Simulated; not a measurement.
# InGaTe3, a composed functional: a self-consistent calculation at fixed positions

Program: an electronic-structure code (development build), plane waves with its own PAW datasets. The cell is a known structure type with other elements put in, at an estimated volume, with no exact symmetry. It was generated, and needn't be a real material.

## Input

Lengths are in Å, energies in eV and positions fractional. Keys for the starting density, mixing and convergence are left out.

```yaml
crystal:
  lattice:
    - [3.29227642, 6.12244639, -0.32281341]
    - [-3.47797146, 6.22965726, -0.12018691]
    - [-0.20432524, -0.25790918, 7.06947584]
  atoms:
    - { symbol: In, position: [0.334242, 0.354733, 0.49979] }
    - { symbol: Ga, position: [0.0028, 0.030891, 0.34272] }
    - { symbol: Te, position: [0.006851, 0.645235, 0.256314] }
    - { symbol: Te, position: [0.350924, 0.983656, 0.234147] }
    - { symbol: Te, position: [0.646103, 0.347504, 0.216903] }
kpoints:
  mp_grid: { grid: [3, 3, 3], shift: [0.0, 0.5, 0.0] }
magnetization:
  spin_polarized: false
scf:
  occupations: { method: methfessel_paxton, width: 0.0196 }
  lower_state_search: "off"
hamiltonian:
  pseudopotentials: { kind: paw }
  xc: { exchange: b88, correlation: lda }
basis:
  ecutwfc: 420
```

## Result

- Free energy: -30681.9851 eV per cell, -6136.3970 eV per atom (its zero depends on the PAW datasets)
- Energy extrapolated to zero smearing: -30681.9850 eV per cell
- Valence electrons: 74
- k-points at the start of the run: 14
- Spin: not polarised

Electrons near each atom are the smooth valence density's integral over a sphere (radii in Å: In 1.40, Ga 1.40, Te 1.40). The spheres may overlap, only waves up to 11 Å⁻¹ are summed, and the values aren't ionic charges.

| Atom | Electrons |
|---|---|
| In 1 | 11.42 |
| Ga 2 | 12.12 |
| Te 3 | 14.11 |
| Te 4 | 14.10 |
| Te 5 | 14.12 |

Long-wave Fourier components of the smooth valence density, as its integral over the cell times exp(-iG·r), in electrons:

| h k l | d, Å | Re | Im |
|---|---|---|---|
| 0 0 1 | 7.046 | -14.2 | -52.5 |
| 1 1 0 | 6.161 | 5.98 | 7.78 |
| 0 1 0 | 6.013 | 1.96 | -9.89 |
| 1 0 0 | 5.843 | 3.18 | -10.3 |
| 1 1 -1 | 4.817 | 2.21 | -1.88 |
| 1 0 -1 | 4.704 | -2.60 | 16.6 |
| 0 1 1 | 4.615 | -0.23 | 0.04 |
| 0 1 -1 | 4.534 | 0.93 | 13.1 |
| 1 1 1 | 4.478 | -1.78 | -16.7 |
| 1 0 1 | 4.316 | -4.52 | 2.75 |
| 1 2 0 | 3.564 | 3.92 | -35.3 |
| 0 0 2 | 3.523 | -26.2 | 3.66 |
| 2 1 0 | 3.458 | 1.22 | 23.3 |
| 1 -1 0 | 3.379 | 0.90 | -22.8 |

This state isn't known to be the ground state.
